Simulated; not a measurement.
# Zr4I4Pb2, PBE with spin-orbit coupling: a self-consistent calculation at fixed positions

Program: an electronic-structure code (development build), plane waves with its own PAW datasets. The cell is a known structure type with other elements put in, at an estimated volume. It was generated, and needn't be a real material.

## Input

Lengths are in Å, energies in eV and positions fractional. Keys for the starting density, mixing and convergence are left out.

```yaml
crystal:
  lattice:
    - [8.730397, 0.0, 0.0]
    - [0.0, 8.730397, 0.0]
    - [0.0, 0.0, 4.154922]
  atoms:
    - { symbol: Zr, position: [0.1733, 0.6733, 0.5] }
    - { symbol: Zr, position: [0.3267, 0.1733, 0.5] }
    - { symbol: Zr, position: [0.8267, 0.3267, 0.5] }
    - { symbol: Zr, position: [0.6733, 0.8267, 0.5] }
    - { symbol: I, position: [0.62284, 0.12284, 0.0] }
    - { symbol: I, position: [0.87716, 0.62284, 0.0] }
    - { symbol: I, position: [0.37716, 0.87716, 0.0] }
    - { symbol: I, position: [0.12284, 0.37716, 0.0] }
    - { symbol: Pb, position: [0.0, 0.0, 0.0] }
    - { symbol: Pb, position: [0.5, 0.5, 0.0] }
kpoints:
  mp_grid: { grid: [2, 2, 4], shift: [0.5, 0.5, 0.0] }
magnetization:
  noncollinear: true
  spin_orbit: true
scf:
  occupations: { method: fermi_dirac }
hamiltonian:
  pseudopotentials: { kind: paw_fr }
  xc: pbe
basis:
  ecutwfc: 420
```

## Result

- Free energy: -70687.6298 eV per cell, -7068.7630 eV per atom (its zero depends on the PAW datasets)
- Energy extrapolated to zero smearing: -70687.3947 eV per cell
- Valence electrons: 144
- k-points at the start of the run: 3
- Spin: spinor wavefunctions, with every site's spin moment under 0.01 μB

Electrons near each atom are the smooth valence density's integral over a sphere (radii in Å: Zr 1.40, I 1.40, Pb 1.40). The spheres may overlap, only waves up to 11 Å⁻¹ are summed, and the values aren't ionic charges.

| Atom | Electrons |
|---|---|
| Zr 1 | 9.76 |
| Zr 2 | 9.76 |
| Zr 3 | 9.76 |
| Zr 4 | 9.76 |
| I 5 | 15.07 |
| I 6 | 15.07 |
| I 7 | 15.07 |
| I 8 | 15.07 |
| Pb 9 | 11.96 |
| Pb 10 | 11.96 |

Long-wave Fourier components of the smooth valence density, as its integral over the cell times exp(-iG·r), in electrons:

| h k l | d, Å | Re | Im |
|---|---|---|---|
| 1 1 0 | 6.173 | -14.8 | 0.00 |
| 1 -1 0 | 6.173 | -14.8 | 0.00 |
| 0 2 0 | 4.365 | 3.08 | 0.00 |
| 2 0 0 | 4.365 | 3.08 | 0.00 |
| 0 0 1 | 4.155 | 38.3 | 0.00 |
| 1 2 0 | 3.904 | 12.0 | 0.00 |
| 1 -2 0 | 3.904 | -12.0 | 0.00 |
| 2 1 0 | 3.904 | -12.0 | 0.00 |
| 2 -1 0 | 3.904 | 12.0 | 0.00 |
| 1 1 1 | 3.447 | -0.25 | 0.00 |
| 1 1 -1 | 3.447 | -0.25 | 0.00 |
| 1 -1 1 | 3.447 | -0.25 | 0.00 |
| 1 -1 -1 | 3.447 | -0.25 | 0.00 |
| 2 2 0 | 3.087 | 23.2 | 0.00 |

This state isn't known to be the ground state.
